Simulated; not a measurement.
# Mg4Ge2O8, PBE: a self-consistent calculation at fixed positions

Program: an electronic-structure code (development build), plane waves with its own PAW datasets. The cell is a slab in vacuum. It was generated, and needn't be a real material.

## Input

Lengths are in Å, energies in eV and positions fractional. Keys for the starting density, mixing and convergence are left out.

```yaml
crystal:
  lattice:
    - [6.118725, 0.0, 0.0]
    - [3.245772, -5.319505, 0.0]
    - [0.0, 0.0, 20.64940807]
  atoms:
    - { symbol: Mg, position: [0.287413, 0.236765, 0.57861647] }
    - { symbol: Mg, position: [0.278951, 0.756668, 0.58097415] }
    - { symbol: Mg, position: [0.190761, 0.074077, 0.47034841] }
    - { symbol: Mg, position: [0.814229, 0.254285, 0.58836593] }
    - { symbol: Ge, position: [0.801685, 0.791978, 0.49205836] }
    - { symbol: Ge, position: [0.454007, 0.426286, 0.44854508] }
    - { symbol: O, position: [0.783204, 0.777375, 0.41163408] }
    - { symbol: O, position: [0.763994, 0.317632, 0.41791222] }
    - { symbol: O, position: [0.943254, 0.928609, 0.53269921] }
    - { symbol: O, position: [0.312278, 0.792552, 0.4180002] }
    - { symbol: O, position: [0.505568, 0.93192, 0.51919985] }
    - { symbol: O, position: [0.452813, 0.424759, 0.52263875] }
    - { symbol: O, position: [0.998163, 0.393888, 0.523331] }
    - { symbol: O, position: [0.296206, 0.277986, 0.42449366] }
kpoints:
  mp_grid: { grid: [4, 4, 1], shift: [0.5, 0.0, 0.0] }
magnetization:
  spin_polarized: false
scf:
  occupations: { method: fermi_dirac }
  lower_state_search: "off"
hamiltonian:
  pseudopotentials: { kind: paw }
  xc: pbe
efield:
  axis: 3
  dipole_correction: true
basis:
  ecutwfc: 420
```

## Result

- Free energy: -20817.6445 eV per cell, -1486.9746 eV per atom (its zero depends on the PAW datasets)
- Energy extrapolated to zero smearing: -20817.4454 eV per cell
- Valence electrons: 116
- k-points at the start of the run: 8
- Spin: not polarised

Electrons near each atom are the smooth valence density's integral over a sphere (radii in Å: Mg 1.40, Ge 1.40, O 0.95). The spheres may overlap, only waves up to 11 Å⁻¹ are summed, and the values aren't ionic charges.

| Atom | Electrons |
|---|---|
| Mg 1 | 9.43 |
| Mg 2 | 9.08 |
| Mg 3 | 10.08 |
| Mg 4 | 8.98 |
| Ge 5 | 15.09 |
| Ge 6 | 15.45 |
| O 7 | 5.52 |
| O 8 | 5.49 |
| O 9 | 5.80 |
| O 10 | 5.46 |
| O 11 | 5.89 |
| O 12 | 5.99 |
| O 13 | 5.65 |
| O 14 | 5.66 |

Long-wave Fourier components of the smooth valence density, as the integral over the cell of the density times exp(-iG·r), in electrons:

| h k l | d, Å | Re | Im |
|---|---|---|---|
| 0 0 1 | 20.649 | -107 | -0.56 |
| 0 0 2 | 10.325 | 81.6 | 1.54 |
| 0 0 3 | 6.883 | -48.6 | -2.77 |
| 1 1 0 | 5.384 | 3.09 | 2.53 |
| 0 1 0 | 5.319 | 0.91 | -7.23 |
| 1 0 0 | 5.223 | -6.72 | -7.97 |
| 1 1 1 | 5.210 | 0.67 | -0.42 |
| 1 1 -1 | 5.210 | -3.69 | -5.64 |
| 0 0 4 | 5.162 | 16.5 | 3.71 |
| 0 1 1 | 5.151 | 1.93 | 8.78 |
| 0 1 -1 | 5.151 | -4.37 | 3.07 |
| 1 0 1 | 5.064 | 8.44 | 11.3 |
| 1 0 -1 | 5.064 | 3.75 | 2.77 |
| 1 1 2 | 4.774 | -6.26 | 0.35 |

This state isn't known to be the ground state.
